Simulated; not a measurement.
# Tm6Cu2Co2, r2SCAN: a self-consistent calculation at fixed positions

Program: an electronic-structure code (development build), plane waves with its own PAW datasets. The cell is a known structure type with other elements put in, at an estimated volume. It was generated, and needn't be a real material.

## Input

Lengths are in Å, energies in eV and positions fractional. Keys for the starting density, mixing and convergence are left out.

```yaml
crystal:
  lattice:
    - [0.0, 3.699859, 0.0]
    - [6.506638, -1.849929, 0.0]
    - [3.02522, 0.0, -8.746694]
  atoms:
    - { symbol: Tm, position: [0.36691, 0.73382, 0.99913] }
    - { symbol: Tm, position: [0.63309, 0.26618, 0.00087] }
    - { symbol: Tm, position: [0.36179, 0.72358, 0.37397] }
    - { symbol: Tm, position: [0.63821, 0.27642, 0.62603] }
    - { symbol: Tm, position: [0.10373, 0.20746, 0.3227] }
    - { symbol: Tm, position: [0.89627, 0.79254, 0.6773] }
    - { symbol: Cu, position: [0.0354, 0.0708, 0.8575] }
    - { symbol: Cu, position: [0.9646, 0.9292, 0.1425] }
    - { symbol: Co, position: [0.2378, 0.4756, 0.7629] }
    - { symbol: Co, position: [0.7622, 0.5244, 0.2371] }
kpoints:
  mp_grid: { grid: [5, 3, 2], shift: [0.5, 0.5, 0.0] }
magnetization:
  spin_polarized: false
scf:
  occupations: { method: fermi_dirac }
  lower_state_search: standard
hamiltonian:
  pseudopotentials: { kind: paw }
  xc: r2scan
basis:
  ecutwfc: 500
```

## Result

- Free energy: -101057.3724 eV per cell, -10105.7372 eV per atom (its zero depends on the PAW datasets)
- Energy extrapolated to zero smearing: -101056.4312 eV per cell
- Valence electrons: 210
- k-points at the start of the run: 16
- Spin: not polarised

Electrons near each atom are the smooth valence density's integral over a sphere (radii in Å: Tm 1.40, Cu 1.40, Co 1.39). The spheres may overlap, only waves up to 11 Å⁻¹ are summed, and the values aren't ionic charges.

| Atom | Electrons |
|---|---|
| Tm 1 | 20.94 |
| Tm 2 | 20.94 |
| Tm 3 | 20.92 |
| Tm 4 | 20.92 |
| Tm 5 | 20.96 |
| Tm 6 | 20.96 |
| Cu 7 | 18.77 |
| Cu 8 | 18.77 |
| Co 9 | 16.73 |
| Co 10 | 16.73 |

Long-wave Fourier components of the smooth valence density, as its integral over the cell times exp(-iG·r), in electrons:

| h k l | d, Å | Re | Im |
|---|---|---|---|
| 0 0 1 | 8.747 | 19.4 | 0.00 |
| 0 1 0 | 6.149 | 0.65 | 0.00 |
| 0 1 1 | 6.045 | 23.0 | 0.00 |
| 0 1 -1 | 4.399 | 3.35 | 0.00 |
| 0 0 2 | 4.373 | -22.3 | 0.00 |
| 0 1 2 | 4.287 | 18.3 | 0.00 |
| 1 -1 0 | 3.543 | 14.6 | 0.00 |
| 1 0 0 | 3.543 | 14.6 | 0.00 |
| 1 0 1 | 3.397 | -4.61 | 0.00 |
| 1 -1 -1 | 3.397 | -4.61 | 0.00 |
| 0 2 1 | 3.252 | 3.75 | 0.00 |
| 1 -1 1 | 3.181 | 4.21 | 0.00 |
| 1 0 -1 | 3.181 | 4.21 | 0.00 |
| 0 1 -2 | 3.115 | 5.35 | 0.00 |

This state isn't known to be the ground state.
